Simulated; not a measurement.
# MoO5SIrSr2, r2SCAN: a self-consistent calculation at fixed positions

Program: an electronic-structure code (development build), plane waves with its own PAW datasets. The cell is a crystal's, with a point defect. It was generated, and needn't be a real material.

## Input

Lengths are in Å, energies in eV and positions fractional. Keys for the starting density, mixing and convergence are left out.

```yaml
crystal:
  lattice:
    - [-0.06007, 4.164234, 4.142457]
    - [4.04792, 0.000658, 4.081729]
    - [4.019708, 4.075294, 0.02887]
  atoms:
    - { symbol: Mo, position: [0.975917, 0.975137, 0.997763] }
    - { symbol: O, position: [0.736022, 0.26891, 0.233794] }
    - { symbol: O, position: [0.285168, 0.715173, 0.235802] }
    - { symbol: S, position: [0.277954, 0.714172, 0.724192] }
    - { symbol: O, position: [0.763205, 0.194682, 0.784004] }
    - { symbol: O, position: [0.281052, 0.215185, 0.731875] }
    - { symbol: O, position: [0.756948, 0.735013, 0.270823] }
    - { symbol: Ir, position: [0.517015, 0.478731, 0.468611] }
    - { symbol: Sr, position: [0.280004, 0.23975, 0.248907] }
    - { symbol: Sr, position: [0.746292, 0.705692, 0.761783] }
kpoints:
  mp_grid: { grid: [4, 4, 4], shift: [0.0, 0.5, 0.5] }
magnetization:
  spin_polarized: false
scf:
  occupations: { method: gaussian, width: 0.0647 }
  lower_state_search: "off"
hamiltonian:
  pseudopotentials: { kind: paw }
  xc: r2scan
basis:
  ecutwfc: 500
```

## Result

- Free energy: -27778.6620 eV per cell, -2777.8662 eV per atom (its zero depends on the PAW datasets)
- Energy extrapolated to zero smearing: -27778.6569 eV per cell
- Valence electrons: 87
- k-points at the start of the run: 32
- Spin: not polarised

Electrons near each atom are the smooth valence density's integral over a sphere (radii in Å: Mo 1.40, O 0.95, S 1.32, Ir 1.40, Sr 1.40). The spheres may overlap, only waves up to 11 Å⁻¹ are summed, and the values aren't ionic charges.

| Atom | Electrons |
|---|---|
| Mo 1 | 13.45 |
| O 2 | 5.84 |
| O 3 | 5.74 |
| S 4 | 6.33 |
| O 5 | 5.82 |
| O 6 | 5.68 |
| O 7 | 5.79 |
| Ir 8 | 17.05 |
| Sr 9 | 8.04 |
| Sr 10 | 8.03 |

Long-wave Fourier components of the smooth valence density, as its integral over the cell times exp(-iG·r), in electrons:

| h k l | d, Å | Re | Im |
|---|---|---|---|
| 1 0 0 | 4.807 | -7.15 | 4.21 |
| 1 1 1 | 4.714 | 0.27 | -0.64 |
| 0 1 0 | 4.714 | -4.51 | -1.12 |
| 0 0 1 | 4.671 | -1.76 | -3.55 |
| 1 0 1 | 4.118 | 19.0 | 6.01 |
| 1 1 0 | 4.097 | 18.4 | 3.19 |
| 0 1 1 | 4.063 | 20.2 | 6.34 |
| 2 1 1 | 2.936 | 14.1 | 6.68 |
| 1 -1 0 | 2.924 | 19.0 | -3.10 |
| 1 0 -1 | 2.896 | 18.2 | -1.14 |
| 1 2 1 | 2.874 | 16.4 | 9.10 |
| 0 1 -1 | 2.873 | 15.2 | -2.98 |
| 1 1 2 | 2.862 | 17.2 | 4.85 |
| 2 0 1 | 2.511 | -2.75 | 4.01 |

This state isn't known to be the ground state.
